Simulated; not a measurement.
# Ti2Pr2Ge2, PBE: a self-consistent calculation at fixed positions

Program: an electronic-structure code (development build), plane waves with its own PAW datasets. The cell is strained, with displaced atoms. It was generated, and needn't be a real material.

## Input

Lengths are in Å, energies in eV and positions fractional. Keys for the starting density, mixing and convergence are left out.

```yaml
crystal:
  lattice:
    - [4.188793, 0.000889, -0.007108]
    - [0.000889, 4.069617, 0.035626]
    - [-0.013591, 0.068119, 7.918141]
  atoms:
    - { symbol: Ti, position: [0.757218, 0.246601, 0.988822] }
    - { symbol: Ti, position: [0.241, 0.740021, 0.010826] }
    - { symbol: Pr, position: [0.23328, 0.261195, 0.645419] }
    - { symbol: Pr, position: [0.756564, 0.76016, 0.365126] }
    - { symbol: Ge, position: [0.235901, 0.296055, 0.237345] }
    - { symbol: Ge, position: [0.742476, 0.724393, 0.767186] }
kpoints:
  mp_grid: { grid: [4, 5, 3], shift: [0.0, 0.0, 0.5] }
magnetization:
  spin_polarized: false
scf:
  occupations: { method: fermi_dirac }
  lower_state_search: "off"
hamiltonian:
  pseudopotentials: { kind: paw }
  xc: pbe
basis:
  ecutwfc: 420
```

## Result

- Free energy: -27460.8013 eV per cell, -4576.8002 eV per atom (its zero depends on the PAW datasets)
- Energy extrapolated to zero smearing: -27460.3365 eV per cell
- Valence electrons: 78
- k-points at the start of the run: 31
- Spin: not polarised

Electrons near each atom are the smooth valence density's integral over a sphere (radii in Å: Ti 1.40, Pr 1.40, Ge 1.40). The spheres may overlap, only waves up to 11 Å⁻¹ are summed, and the values aren't ionic charges.

| Atom | Electrons |
|---|---|
| Ti 1 | 10.81 |
| Ti 2 | 10.82 |
| Pr 3 | 10.46 |
| Pr 4 | 10.45 |
| Ge 5 | 13.11 |
| Ge 6 | 13.13 |

Long-wave Fourier components of the smooth valence density, as its integral over the cell times exp(-iG·r), in electrons:

| h k l | d, Å | Re | Im |
|---|---|---|---|
| 0 0 1 | 7.917 | 10.1 | 0.47 |
| 1 0 0 | 4.189 | 2.62 | 0.07 |
| 0 1 0 | 4.069 | -5.51 | 0.31 |
| 0 0 2 | 3.959 | -7.51 | 0.86 |
| 1 0 -1 | 3.708 | 11.8 | 1.02 |
| 1 0 1 | 3.697 | -11.3 | -1.18 |
| 0 1 1 | 3.645 | -9.48 | 0.61 |
| 0 1 -1 | 3.594 | 7.96 | -0.72 |
| 1 1 0 | 2.919 | -15.3 | 0.98 |
| 1 -1 0 | 2.918 | 14.8 | 4.02 |
| 1 0 -2 | 2.882 | 15.8 | 1.30 |
| 1 0 2 | 2.872 | -15.4 | 0.19 |
| 0 1 2 | 2.862 | -7.64 | 1.38 |
| 0 1 -2 | 2.813 | 15.1 | -0.39 |

This state isn't known to be the ground state.
